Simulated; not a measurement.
# GdSi2Ir2, PBE: a self-consistent calculation at fixed positions

Program: an electronic-structure code (development build), plane waves with its own PAW datasets. The cell is a known structure type with other elements put in, then strained and with its atoms displaced. It was generated, and needn't be a real material.

## Input

Lengths are in Å, energies in eV and positions fractional. Keys for the starting density, mixing and convergence are left out.

```yaml
crystal:
  lattice:
    - [0.00156, 4.294299, 0.015229]
    - [4.320584, 0.00156, -0.003018]
    - [2.164632, 2.129969, -5.051366]
  atoms:
    - { symbol: Gd, position: [0.036833, 0.99479, 0.97537] }
    - { symbol: Si, position: [0.379343, 0.393824, 0.238638] }
    - { symbol: Si, position: [0.65475, 0.625757, 0.728444] }
    - { symbol: Ir, position: [0.699299, 0.218618, 0.521618] }
    - { symbol: Ir, position: [0.262362, 0.765376, 0.497009] }
kpoints:
  mp_grid: { grid: [5, 5, 4], shift: [0.0, 0.0, 0.5] }
magnetization:
  spin_polarized: false
scf:
  occupations: { method: fermi_dirac }
  lower_state_search: "off"
hamiltonian:
  pseudopotentials: { kind: paw }
  xc: pbe
basis:
  ecutwfc: 420
```

## Result

- Free energy: -34471.7410 eV per cell, -6894.3482 eV per atom (its zero depends on the PAW datasets)
- Energy extrapolated to zero smearing: -34471.2868 eV per cell
- Valence electrons: 60
- k-points at the start of the run: 50
- Spin: not polarised

Electrons near each atom are the smooth valence density's integral over a sphere (radii in Å: Gd 1.40, Si 1.40, Ir 1.40). The spheres may overlap, only waves up to 11 Å⁻¹ are summed, and the values aren't ionic charges.

| Atom | Electrons |
|---|---|
| Gd 1 | 15.79 |
| Si 2 | 3.52 |
| Si 3 | 3.82 |
| Ir 4 | 16.06 |
| Ir 5 | 16.03 |

Long-wave Fourier components of the smooth valence density, as its integral over the cell times exp(-iG·r), in electrons:

| h k l | d, Å | Re | Im |
|---|---|---|---|
| 0 0 1 | 5.057 | -13.6 | 3.86 |
| 0 1 1 | 3.975 | 8.42 | 2.32 |
| 0 1 0 | 3.971 | 13.6 | 0.79 |
| 1 0 0 | 3.963 | 5.12 | -3.28 |
| 1 0 1 | 3.943 | 12.9 | -0.80 |
| 1 1 1 | 3.047 | -6.55 | -2.84 |
| 1 -1 0 | 3.045 | -7.70 | -4.33 |
| 1 0 -1 | 2.661 | 14.4 | -2.93 |
| 0 1 2 | 2.660 | 9.79 | 3.33 |
| 0 1 -1 | 2.656 | 6.41 | -1.73 |
| 1 0 2 | 2.643 | 9.51 | 0.81 |
| 1 -1 -1 | 2.615 | 25.0 | -1.53 |
| 1 1 0 | 2.615 | 24.8 | 0.95 |
| 1 1 2 | 2.605 | 25.7 | 1.94 |

This state isn't known to be the ground state.
